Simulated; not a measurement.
# CrF3Tl, r2SCAN: a self-consistent calculation at fixed positions

Program: an electronic-structure code (development build), plane waves with its own PAW datasets. The cell is a known structure type with other elements put in, at an estimated volume. It was generated, and needn't be a real material.

## Input

Lengths are in Å, energies in eV and positions fractional. Keys for the starting density, mixing and convergence are left out.

```yaml
crystal:
  lattice:
    - [4.25565812, 0.0, 0.0]
    - [0.0, 4.25565812, 0.0]
    - [0.0, 0.0, 4.25565812]
  atoms:
    - { symbol: Cr, position: [0.0, 0.0, 0.0], spin: 4.0 }
    - { symbol: F, position: [0.5, 0.0, 0.0] }
    - { symbol: F, position: [0.0, 0.5, 0.0] }
    - { symbol: F, position: [0.0, 0.0, 0.5] }
    - { symbol: Tl, position: [0.5, 0.5, 0.5] }
kpoints:
  mp_grid: { grid: [4, 4, 4], shift: [0.0, 0.0, 0.0] }
magnetization:
  spin_polarized: true
scf:
  occupations: { method: fermi_dirac }
hamiltonian:
  pseudopotentials: { kind: paw }
  xc: r2scan
basis:
  ecutwfc: 500
```

## Result

- Free energy: -17273.8257 eV per cell, -3454.7651 eV per atom (its zero depends on the PAW datasets)
- Energy extrapolated to zero smearing: -17273.8004 eV per cell
- Valence electrons: 48
- k-points at the start of the run: 10
- Spin: collinear
- Total spin moment of the cell: about 4.0 μB

Electrons near each atom are the smooth valence density's integral over a sphere (radii in Å: Cr 1.40, F 0.96, Tl 1.40). The spheres may overlap, only waves up to 11 Å⁻¹ are summed, and the values aren't ionic charges. The spin moments are the program's own, from other spheres that don't overlap.

| Atom | Electrons | Spin moment, μB |
|---|---|---|
| Cr 1 | 13.08 | 3.30 |
| F 2 | 6.72 | 0.02 |
| F 3 | 6.72 | 0.02 |
| F 4 | 6.72 | 0.02 |
| Tl 5 | 11.10 | 0.01 |

Long-wave Fourier components of the smooth valence density, as its integral over the cell times exp(-iG·r), in electrons:

| h k l | d, Å | Re | Im |
|---|---|---|---|
| 0 0 1 | 4.256 | 8.18 | 0.00 |
| 0 1 0 | 4.256 | 8.18 | 0.00 |
| 1 0 0 | 4.256 | 8.18 | 0.00 |
| 0 1 1 | 3.009 | 10.8 | 0.00 |
| 0 1 -1 | 3.009 | 10.8 | 0.00 |
| 1 0 1 | 3.009 | 10.8 | 0.00 |
| 1 0 -1 | 3.009 | 10.8 | 0.00 |
| 1 1 0 | 3.009 | 10.8 | 0.00 |
| 1 -1 0 | 3.009 | 10.8 | 0.00 |
| 1 1 1 | 2.457 | -11.8 | 0.00 |
| 1 1 -1 | 2.457 | -11.8 | 0.00 |
| 1 -1 1 | 2.457 | -11.8 | 0.00 |
| 1 -1 -1 | 2.457 | -11.8 | 0.00 |
| 0 0 2 | 2.128 | 24.4 | 0.00 |

This state isn't known to be the ground state.
